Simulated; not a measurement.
# Sm2Cr4, a composed functional: a self-consistent calculation at fixed positions

Program: an electronic-structure code (development build), plane waves with its own PAW datasets. The cell is a known structure type with other elements put in, at an estimated volume. It was generated, and needn't be a real material.

## Input

Lengths are in Å, energies in eV and positions fractional. Keys for the starting density, mixing and convergence are left out.

```yaml
crystal:
  lattice:
    - [0.0, 3.803049, 3.803049]
    - [3.803049, 0.0, 3.803049]
    - [3.803049, 3.803049, 0.0]
  atoms:
    - { symbol: Sm, position: [0.0, 0.0, 0.0] }
    - { symbol: Sm, position: [0.25, 0.25, 0.25] }
    - { symbol: Cr, position: [0.625, 0.625, 0.625] }
    - { symbol: Cr, position: [0.125, 0.625, 0.625] }
    - { symbol: Cr, position: [0.625, 0.625, 0.125] }
    - { symbol: Cr, position: [0.625, 0.125, 0.625] }
kpoints:
  mp_grid: { grid: [4, 4, 4], shift: [0.0, 0.0, 0.0] }
magnetization:
  spin_polarized: false
scf:
  occupations: { method: fermi_dirac, width: 0.1174 }
  lower_state_search: standard
hamiltonian:
  pseudopotentials: { kind: paw }
  xc: { exchange: r2scan, correlation: pbe }
basis:
  ecutwfc: 500
```

## Result

- Free energy: -30027.8013 eV per cell, -5004.6335 eV per atom (its zero depends on the PAW datasets)
- Energy extrapolated to zero smearing: -30027.4219 eV per cell
- Valence electrons: 88
- k-points at the start of the run: 36 (the crystal's symmetry wasn't imposed)
- Spin: not polarised

Electrons near each atom are the smooth valence density's integral over a sphere (radii in Å: Sm 1.40, Cr 1.40). The spheres may overlap, only waves up to 11 Å⁻¹ are summed, and the values aren't ionic charges.

| Atom | Electrons |
|---|---|
| Sm 1 | 13.83 |
| Sm 2 | 13.83 |
| Cr 3 | 13.33 |
| Cr 4 | 13.33 |
| Cr 5 | 13.33 |
| Cr 6 | 13.33 |

Long-wave Fourier components of the smooth valence density, as its integral over the cell times exp(-iG·r), in electrons:

| h k l | d, Å | Re | Im |
|---|---|---|---|
| 0 0 1 | 4.391 | -4.59 | 4.59 |
| 0 1 0 | 4.391 | -4.59 | 4.59 |
| 1 0 0 | 4.391 | -4.59 | 4.59 |
| 1 1 1 | 4.391 | -4.59 | -4.59 |
| 0 1 -1 | 2.689 | 15.4 | 0.00 |
| 1 0 -1 | 2.689 | 15.4 | 0.00 |
| 1 1 2 | 2.689 | 15.4 | 0.00 |
| 1 2 1 | 2.689 | 15.4 | 0.00 |
| 1 -1 0 | 2.689 | 15.4 | 0.00 |
| 2 1 1 | 2.689 | 15.4 | 0.00 |
| 0 1 2 | 2.293 | 16.9 | 16.9 |
| 0 2 1 | 2.293 | 16.9 | 16.9 |
| 1 0 2 | 2.293 | 16.9 | 16.9 |
| 1 1 -1 | 2.293 | 16.9 | -16.9 |

This state isn't known to be the ground state.
